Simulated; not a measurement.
# C8Mo16, r2SCAN: a self-consistent calculation at fixed positions

Program: an electronic-structure code (development build), plane waves with its own PAW datasets. The cell is a slab in vacuum. It was generated, and needn't be a real material.

## Input

Lengths are in Å, energies in eV and positions fractional. Keys for the starting density, mixing and convergence are left out.

```yaml
crystal:
  lattice:
    - [4.580408, 0.0, 0.0]
    - [-0.091403, 5.884158, 0.0]
    - [0.0, 0.0, 20.152857]
  atoms:
    - { symbol: C, position: [0.017373, 0.37197, 0.030602] }
    - { symbol: C, position: [0.956963, 0.384614, 0.274857] }
    - { symbol: C, position: [0.441515, 0.114186, 0.14757] }
    - { symbol: C, position: [0.418254, 0.122723, 0.407706] }
    - { symbol: C, position: [0.9609, 0.622303, 0.147124] }
    - { symbol: C, position: [0.930447, 0.614691, 0.391763] }
    - { symbol: C, position: [0.472828, 0.875402, 0.019566] }
    - { symbol: C, position: [0.4583, 0.874441, 0.272634] }
    - { symbol: Mo, position: [0.197537, 0.13852, 0.238485] }
    - { symbol: Mo, position: [0.160529, 0.14798, 0.491245] }
    - { symbol: Mo, position: [0.243349, 0.400966, 0.109562] }
    - { symbol: Mo, position: [0.192665, 0.359984, 0.35901] }
    - { symbol: Mo, position: [0.699815, 0.381926, 0.193137] }
    - { symbol: Mo, position: [0.690349, 0.349526, 0.447888] }
    - { symbol: Mo, position: [0.763144, 0.105857, 0.06323] }
    - { symbol: Mo, position: [0.694639, 0.084674, 0.321617] }
    - { symbol: Mo, position: [0.744479, 0.865068, 0.203048] }
    - { symbol: Mo, position: [0.687584, 0.862485, 0.446203] }
    - { symbol: Mo, position: [0.761602, 0.617695, 0.060769] }
    - { symbol: Mo, position: [0.666083, 0.609661, 0.327552] }
    - { symbol: Mo, position: [0.209077, 0.62858, 0.23337] }
    - { symbol: Mo, position: [0.211858, 0.602062, 0.488743] }
    - { symbol: Mo, position: [0.229871, 0.868464, 0.102255] }
    - { symbol: Mo, position: [0.205696, 0.858867, 0.353371] }
kpoints:
  mp_grid: { grid: [4, 3, 1], shift: [0.5, 0.0, 0.0] }
magnetization:
  spin_polarized: false
scf:
  occupations: { method: methfessel_paxton, width: 0.0196 }
  lower_state_search: "off"
hamiltonian:
  pseudopotentials: { kind: paw }
  xc: r2scan
basis:
  ecutwfc: 500
```

## Result

- Free energy: -81480.5059 eV per cell, -3395.0211 eV per atom (its zero depends on the PAW datasets)
- Energy extrapolated to zero smearing: -81480.5059 eV per cell
- Valence electrons: 256
- k-points at the start of the run: 6
- Spin: not polarised

Electrons near each atom are the smooth valence density's integral over a sphere (radii in Å: C 1.06, Mo 1.40). The spheres may overlap, only waves up to 11 Å⁻¹ are summed, and the values aren't ionic charges.

| Atom | Electrons |
|---|---|
| C 1 | 4.02 |
| C 2 | 4.41 |
| C 3 | 4.19 |
| C 4 | 4.37 |
| C 5 | 4.50 |
| C 6 | 4.52 |
| C 7 | 3.73 |
| C 8 | 4.70 |
| Mo 9 | 13.29 |
| Mo 10 | 12.69 |
| Mo 11 | 13.40 |
| Mo 12 | 13.38 |
| Mo 13 | 13.20 |
| Mo 14 | 12.99 |
| Mo 15 | 12.86 |
| Mo 16 | 13.31 |
| Mo 17 | 13.25 |
| Mo 18 | 12.82 |
| Mo 19 | 13.13 |
| Mo 20 | 13.59 |
| Mo 21 | 13.44 |
| Mo 22 | 12.50 |
| Mo 23 | 13.28 |
| Mo 24 | 13.35 |

Long-wave Fourier components of the smooth valence density, as its integral over the cell times exp(-iG·r), in electrons:

| h k l | d, Å | Re | Im |
|---|---|---|---|
| 0 0 1 | 20.153 | -19.6 | -158 |
| 0 0 2 | 10.076 | 3.42 | 1.66 |
| 0 0 3 | 6.718 | -13.1 | -45.0 |
| 0 1 0 | 5.884 | -3.19 | 1.52 |
| 0 1 1 | 5.648 | 3.34 | 6.22 |
| 0 1 -1 | 5.648 | -2.63 | 3.53 |
| 0 1 2 | 5.081 | -1.02 | -0.51 |
| 0 1 -2 | 5.081 | -2.26 | -6.67 |
| 0 0 4 | 5.038 | 7.52 | -7.56 |
| 1 0 0 | 4.580 | 3.99 | -1.60 |
| 1 0 1 | 4.466 | 2.00 | 10.6 |
| 1 0 -1 | 4.466 | 1.42 | 11.0 |
| 0 1 3 | 4.426 | 5.60 | 8.04 |
| 0 1 -3 | 4.426 | 6.07 | 2.72 |

This state isn't known to be the ground state.
